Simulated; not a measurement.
# Cl2Br6, r2SCANh: a self-consistent calculation at fixed positions

Program: an electronic-structure code (development build), plane waves with its own PAW datasets. The cell is a known structure type with other elements put in, at an estimated volume. It was generated, and needn't be a real material.

## Input

Lengths are in Å, energies in eV and positions fractional. Keys for the starting density, mixing and convergence are left out.

```yaml
crystal:
  lattice:
    - [3.977577, 6.889363, 0.0]
    - [-3.977577, 6.889363, 0.0]
    - [0.0, 0.0, 4.403118]
  atoms:
    - { symbol: Cl, position: [0.3333, 0.3334, 0.25] }
    - { symbol: Cl, position: [0.6666, 0.6667, 0.75] }
    - { symbol: Br, position: [0.375, 0.917, 0.25] }
    - { symbol: Br, position: [0.083, 0.292, 0.75] }
    - { symbol: Br, position: [0.708, 0.375, 0.25] }
    - { symbol: Br, position: [0.625, 0.083, 0.75] }
    - { symbol: Br, position: [0.917, 0.708, 0.25] }
    - { symbol: Br, position: [0.292, 0.625, 0.75] }
kpoints:
  mp_grid: { grid: [2, 2, 2], shift: [0, 0, 0] }
magnetization:
  spin_polarized: false
scf:
  occupations: { method: methfessel_paxton, width: 0.1733 }
hamiltonian:
  pseudopotentials: { kind: paw }
  xc: r2scanh
basis:
  ecutwfc: 500
```

## Result

The hybrid ran on the mesh above. Its free energy and density were then corrected to a 3×3×4 mesh, by adding the change that an r2SCAN run showed between the two meshes.

- Free energy: -18915.0495 eV per cell, -2364.3812 eV per atom (its zero depends on the PAW datasets)
- Valence electrons: 56
- k-points at the start of the run: 8
- Spin: not polarised

Electrons near each atom are the smooth valence density's integral over a sphere (radii in Å: Cl 1.28, Br 1.40). The spheres may overlap, only waves up to 11 Å⁻¹ are summed, and the values aren't ionic charges.

| Atom | Electrons |
|---|---|
| Cl 1 | 5.88 |
| Cl 2 | 5.88 |
| Br 3 | 5.73 |
| Br 4 | 5.73 |
| Br 5 | 5.73 |
| Br 6 | 5.73 |
| Br 7 | 5.73 |
| Br 8 | 5.73 |

Long-wave Fourier components of the smooth valence density, as its integral over the cell times exp(-iG·r), in electrons:

| h k l | d, Å | Re | Im |
|---|---|---|---|
| 0 1 0 | 6.889 | -7.21 | 0.00 |
| 1 0 0 | 6.889 | -7.22 | 0.00 |
| 1 1 0 | 6.889 | -7.21 | 0.00 |
| 1 -1 0 | 3.978 | -0.74 | 0.01 |
| 1 2 0 | 3.978 | -0.72 | 0.00 |
| 2 1 0 | 3.978 | -0.73 | 0.00 |
| 0 1 1 | 3.710 | -1.75 | 0.00 |
| 0 1 -1 | 3.710 | 1.75 | 0.00 |
| 1 0 1 | 3.710 | -1.74 | 0.00 |
| 1 0 -1 | 3.710 | 1.74 | 0.00 |
| 1 1 1 | 3.710 | 1.74 | 0.00 |
| 1 1 -1 | 3.710 | -1.74 | 0.00 |
| 0 2 0 | 3.445 | -6.41 | 0.00 |
| 2 0 0 | 3.445 | -6.42 | 0.00 |

This state isn't known to be the ground state.
